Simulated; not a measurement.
# Se4Cu2Ga2, r2SCAN: a self-consistent calculation at fixed positions

Program: an electronic-structure code (development build), plane waves with its own PAW datasets. The cell is a crystal's, with a point defect. It was generated, and needn't be a real material.

## Input

Lengths are in Å, energies in eV and positions fractional. Keys for the starting density, mixing and convergence are left out.

```yaml
crystal:
  lattice:
    - [0.005803, 5.66322, 0.023964]
    - [5.6298, 0.005803, 0.032321]
    - [2.78609, 2.811, -5.49511]
  atoms:
    - { symbol: Se, position: [0.984481, 0.022999, 0.006717] }
    - { symbol: Cu, position: [0.733475, 0.241146, 0.556542] }
    - { symbol: Ga, position: [0.496646, 0.524203, 0.014606] }
    - { symbol: Ga, position: [0.249978, 0.735968, 0.525726] }
    - { symbol: Se, position: [0.354476, 0.367556, 0.737924] }
    - { symbol: Se, position: [0.654505, 0.122936, 0.285525] }
    - { symbol: Se, position: [0.880601, 0.833837, 0.764341] }
    - { symbol: Cu, position: [0.132611, 0.581917, 0.214341] }
kpoints:
  mp_grid: { grid: [4, 4, 3], shift: [0.0, 0.0, 0.0] }
magnetization:
  spin_polarized: false
scf:
  occupations: { method: fermi_dirac }
  lower_state_search: "off"
hamiltonian:
  pseudopotentials: { kind: paw }
  xc: r2scan
basis:
  ecutwfc: 500
```

## Result

- Free energy: -42752.6291 eV per cell, -5344.0786 eV per atom (its zero depends on the PAW datasets)
- Energy extrapolated to zero smearing: -42752.5804 eV per cell
- Valence electrons: 128
- k-points at the start of the run: 26
- Spin: not polarised

Electrons near each atom are the smooth valence density's integral over a sphere (radii in Å: Se 1.40, Cu 1.40, Ga 1.40). The spheres may overlap, only waves up to 11 Å⁻¹ are summed, and the values aren't ionic charges.

| Atom | Electrons |
|---|---|
| Se 1 | 15.16 |
| Cu 2 | 18.58 |
| Ga 3 | 12.30 |
| Ga 4 | 12.16 |
| Se 5 | 15.32 |
| Se 6 | 15.12 |
| Se 7 | 15.29 |
| Cu 8 | 18.59 |

Long-wave Fourier components of the smooth valence density, as its integral over the cell times exp(-iG·r), in electrons:

| h k l | d, Å | Re | Im |
|---|---|---|---|
| 0 0 1 | 5.523 | -1.30 | 3.46 |
| 1 0 0 | 5.057 | 6.16 | 4.05 |
| 0 1 0 | 5.039 | -5.03 | -5.65 |
| 1 0 1 | 5.022 | 5.89 | -9.78 |
| 0 1 1 | 4.993 | -0.07 | 13.9 |
| 1 1 1 | 3.996 | -2.02 | -2.25 |
| 1 -1 0 | 3.989 | -7.09 | 9.93 |
| 1 1 0 | 3.260 | 39.2 | 50.0 |
| 1 -1 1 | 3.237 | 52.5 | 43.4 |
| 1 -1 -1 | 3.230 | 33.3 | -34.4 |
| 1 1 2 | 3.216 | 48.9 | -57.4 |
| 1 0 -1 | 3.099 | 12.4 | -4.73 |
| 0 1 -1 | 3.098 | -3.57 | 5.96 |
| 1 0 2 | 3.075 | -8.54 | 3.49 |

This state isn't known to be the ground state.
